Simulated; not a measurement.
# Pb2Ni3S2, PBE: a self-consistent calculation at fixed positions

Program: an electronic-structure code (development build), plane waves with its own PAW datasets. The cell matches entry 9000048 of the Crystallography Open Database, at 1.007 times its volume per atom.

## Input

Lengths are in Å, energies in eV and positions fractional. Keys for the starting density, mixing and convergence are left out.

```yaml
crystal:
  lattice:
    - [2.794846, -1.613603, -4.56396]
    - [0.0, 3.227215, -4.56396]
    - [2.794846, 1.613603, 4.56396]
  atoms:
    - { symbol: Pb, position: [0.0, 0.0, 0.0] }
    - { symbol: Pb, position: [0.5, 0.5, 0.5] }
    - { symbol: Ni, position: [0.5, 0.0, 0.5] }
    - { symbol: Ni, position: [0.0, 0.5, 0.5] }
    - { symbol: Ni, position: [0.0, 0.0, 0.5] }
    - { symbol: S, position: [0.285, 0.285, 0.855] }
    - { symbol: S, position: [0.715, 0.715, 0.145] }
kpoints:
  mp_grid: { grid: [4, 4, 4], shift: [0.0, 0.0, 0.0] }
magnetization:
  spin_polarized: false
scf:
  occupations: { method: gaussian, width: 0.2938 }
  lower_state_search: "off"
hamiltonian:
  pseudopotentials: { kind: paw }
  xc: pbe
basis:
  ecutwfc: 420
```

## Result

- Free energy: -43138.1041 eV per cell, -6162.5863 eV per atom (its zero depends on the PAW datasets)
- Energy extrapolated to zero smearing: -43138.0176 eV per cell
- Valence electrons: 94
- k-points at the start of the run: 13
- Spin: not polarised

Electrons near each atom are the smooth valence density's integral over a sphere (radii in Å: Pb 1.40, Ni 1.38, S 1.32). The spheres may overlap, only waves up to 11 Å⁻¹ are summed, and the values aren't ionic charges.

| Atom | Electrons |
|---|---|
| Pb 1 | 11.99 |
| Pb 2 | 12.02 |
| Ni 3 | 17.71 |
| Ni 4 | 17.71 |
| Ni 5 | 17.71 |
| S 6 | 5.38 |
| S 7 | 5.38 |

Long-wave Fourier components of the smooth valence density, as its integral over the cell times exp(-iG·r), in electrons:

| h k l | d, Å | Re | Im |
|---|---|---|---|
| 0 0 1 | 4.564 | -42.2 | 0.00 |
| 0 1 0 | 4.564 | 14.0 | 0.00 |
| 1 0 0 | 4.564 | 14.0 | 0.00 |
| 1 1 -1 | 4.564 | 14.0 | 0.00 |
| 0 1 -1 | 3.953 | -3.03 | 0.00 |
| 1 0 -1 | 3.953 | -3.03 | 0.00 |
| 1 1 0 | 3.953 | -3.03 | 0.00 |
| 1 0 1 | 2.795 | 3.54 | 0.00 |
| 0 1 1 | 2.795 | 3.54 | 0.00 |
| 1 1 -2 | 2.795 | 3.54 | 0.00 |
| 1 -1 0 | 2.795 | 5.16 | 0.00 |
| 1 2 -1 | 2.795 | 5.16 | 0.00 |
| 2 1 -1 | 2.795 | 5.16 | 0.00 |
| 0 1 -2 | 2.384 | 9.00 | 0.00 |

This state isn't known to be the ground state.
